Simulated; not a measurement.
# Te4Th2I4, PBE: a self-consistent calculation at fixed positions

Program: an electronic-structure code (development build), plane waves with its own PAW datasets. The cell matches entry 1526370 of the Crystallography Open Database, at 1.011 times its volume per atom.

## Input

Lengths are in Å, energies in eV and positions fractional. Keys for the starting density, mixing and convergence are left out.

```yaml
crystal:
  lattice:
    - [7.670268, 0.0, 0.0]
    - [3.835134, -7.194514, 0.0]
    - [2.813439, 0.0, -7.227285]
  atoms:
    - { symbol: Te, position: [0.1343, 0.0, 0.6549] }
    - { symbol: Te, position: [0.8657, 0.0, 0.3451] }
    - { symbol: Th, position: [0.1415, 0.717, 0.0] }
    - { symbol: Th, position: [0.8585, 0.283, 0.0] }
    - { symbol: Te, position: [0.6537, 0.0, 0.125] }
    - { symbol: Te, position: [0.3463, 0.0, 0.875] }
    - { symbol: I, position: [0.4366, 0.5846, 0.2549] }
    - { symbol: I, position: [0.9788, 0.5846, 0.7451] }
    - { symbol: I, position: [0.5634, 0.4154, 0.7451] }
    - { symbol: I, position: [0.0212, 0.4154, 0.2549] }
kpoints:
  mp_grid: { grid: [3, 3, 3], shift: [0.0, 0.5, 0.5] }
magnetization:
  spin_polarized: false
scf:
  occupations: { method: fermi_dirac }
  lower_state_search: "off"
hamiltonian:
  pseudopotentials: { kind: paw }
  xc: pbe
basis:
  ecutwfc: 420
```

## Result

- Free energy: -84448.9105 eV per cell, -8444.8910 eV per atom (its zero depends on the PAW datasets)
- Energy extrapolated to zero smearing: -84448.9075 eV per cell
- Valence electrons: 156
- k-points at the start of the run: 10
- Spin: not polarised

Electrons near each atom are the smooth valence density's integral over a sphere (radii in Å: Te 1.40, Th 1.40, I 1.40). The spheres may overlap, only waves up to 11 Å⁻¹ are summed, and the values aren't ionic charges.

| Atom | Electrons |
|---|---|
| Te 1 | 14.12 |
| Te 2 | 14.12 |
| Th 3 | 8.48 |
| Th 4 | 8.48 |
| Te 5 | 14.11 |
| Te 6 | 14.11 |
| I 7 | 15.13 |
| I 8 | 15.13 |
| I 9 | 15.13 |
| I 10 | 15.13 |

Long-wave Fourier components of the smooth valence density, as its integral over the cell times exp(-iG·r), in electrons:

| h k l | d, Å | Re | Im |
|---|---|---|---|
| 0 0 1 | 7.227 | 21.3 | 0.00 |
| 0 1 0 | 7.194 | 0.64 | 0.00 |
| 1 0 0 | 6.402 | 16.0 | 0.00 |
| 1 1 0 | 6.402 | 16.0 | 0.00 |
| 1 0 1 | 5.822 | 7.07 | 0.00 |
| 1 1 1 | 5.822 | 7.07 | 0.00 |
| 0 1 1 | 5.099 | 2.19 | 0.00 |
| 0 1 -1 | 5.099 | 2.19 | 0.00 |
| 1 0 -1 | 4.167 | -25.4 | 0.00 |
| 1 1 -1 | 4.167 | -25.4 | 0.00 |
| 1 2 0 | 3.983 | -12.8 | 0.00 |
| 1 -1 0 | 3.983 | -12.8 | 0.00 |
| 1 2 1 | 3.831 | 34.1 | 0.00 |
| 1 -1 1 | 3.831 | 34.1 | 0.00 |

This state isn't known to be the ground state.
